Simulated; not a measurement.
# Tb3Ru9B6, PBE: a self-consistent calculation at fixed positions

Program: an electronic-structure code (development build), plane waves with its own PAW datasets. The cell is a slab in vacuum. It was generated, and needn't be a real material.

## Input

Lengths are in Å, energies in eV and positions fractional. Keys for the starting density, mixing and convergence are left out.

```yaml
crystal:
  lattice:
    - [3.037071, 0.0, 0.0]
    - [-0.106656, 5.535226, 0.0]
    - [0.0, 0.0, 26.281897]
  atoms:
    - { symbol: Tb, position: [0.899418, 0.544822, 0.154106] }
    - { symbol: Tb, position: [0.855429, 0.11034, 0.326086] }
    - { symbol: Tb, position: [0.912945, 0.545897, 0.495147] }
    - { symbol: Ru, position: [0.485851, 0.830187, 0.054053] }
    - { symbol: Ru, position: [0.377304, 0.304705, 0.247566] }
    - { symbol: Ru, position: [0.318715, 0.788598, 0.41417] }
    - { symbol: Ru, position: [0.497173, 0.034806, 0.143884] }
    - { symbol: Ru, position: [0.378883, 0.542926, 0.328921] }
    - { symbol: Ru, position: [0.320657, 0.018666, 0.502196] }
    - { symbol: Ru, position: [0.523356, 0.294663, 0.060593] }
    - { symbol: Ru, position: [0.490548, 0.832732, 0.235039] }
    - { symbol: Ru, position: [0.469835, 0.276079, 0.40997] }
    - { symbol: B, position: [0.059835, 0.520762, 0.020261] }
    - { symbol: B, position: [0.869989, 0.08374, 0.206741] }
    - { symbol: B, position: [0.907683, 0.562869, 0.386367] }
    - { symbol: B, position: [0.956841, 0.065649, 0.08569] }
    - { symbol: B, position: [0.906471, 0.549233, 0.2628] }
    - { symbol: B, position: [0.86612, 0.073097, 0.436633] }
kpoints:
  mp_grid: { grid: [6, 3, 1], shift: [0.0, 0.5, 0.0] }
magnetization:
  spin_polarized: false
scf:
  occupations: { method: fermi_dirac }
  lower_state_search: "off"
hamiltonian:
  pseudopotentials: { kind: paw }
  xc: pbe
basis:
  ecutwfc: 420
```

## Result

- Free energy: -83657.9075 eV per cell, -4647.6615 eV per atom (its zero depends on the PAW datasets)
- Energy extrapolated to zero smearing: -83656.6764 eV per cell
- Valence electrons: 219
- k-points at the start of the run: 10
- Spin: not polarised

Electrons near each atom are the smooth valence density's integral over a sphere (radii in Å: Tb 1.40, Ru 1.40, B 1.15). The spheres may overlap, only waves up to 11 Å⁻¹ are summed, and the values aren't ionic charges.

| Atom | Electrons |
|---|---|
| Tb 1 | 16.97 |
| Tb 2 | 17.21 |
| Tb 3 | 17.04 |
| Ru 4 | 15.20 |
| Ru 5 | 15.74 |
| Ru 6 | 15.68 |
| Ru 7 | 15.57 |
| Ru 8 | 15.62 |
| Ru 9 | 15.05 |
| Ru 10 | 15.49 |
| Ru 11 | 15.51 |
| Ru 12 | 15.87 |
| B 13 | 2.46 |
| B 14 | 3.30 |
| B 15 | 3.46 |
| B 16 | 3.43 |
| B 17 | 3.17 |
| B 18 | 3.49 |

Long-wave Fourier components of the smooth valence density, as its integral over the cell times exp(-iG·r), in electrons:

| h k l | d, Å | Re | Im |
|---|---|---|---|
| 0 0 1 | 26.282 | -24.9 | -129 |
| 0 0 2 | 13.141 | 12.3 | 1.05 |
| 0 0 3 | 8.761 | -17.6 | -38.7 |
| 0 0 4 | 6.571 | 10.5 | -7.60 |
| 0 1 0 | 5.535 | 1.10 | -5.86 |
| 0 1 1 | 5.416 | -3.27 | 0.25 |
| 0 1 -1 | 5.416 | 11.5 | -0.07 |
| 0 0 5 | 5.256 | -18.6 | -18.1 |
| 0 1 2 | 5.101 | 7.45 | 0.93 |
| 0 1 -2 | 5.101 | -3.19 | 12.8 |
| 0 1 3 | 4.679 | -2.12 | -13.9 |
| 0 1 -3 | 4.679 | -2.29 | -8.69 |
| 0 0 6 | 4.380 | 8.57 | -11.4 |
| 0 1 4 | 4.233 | -12.2 | 2.57 |

This state isn't known to be the ground state.
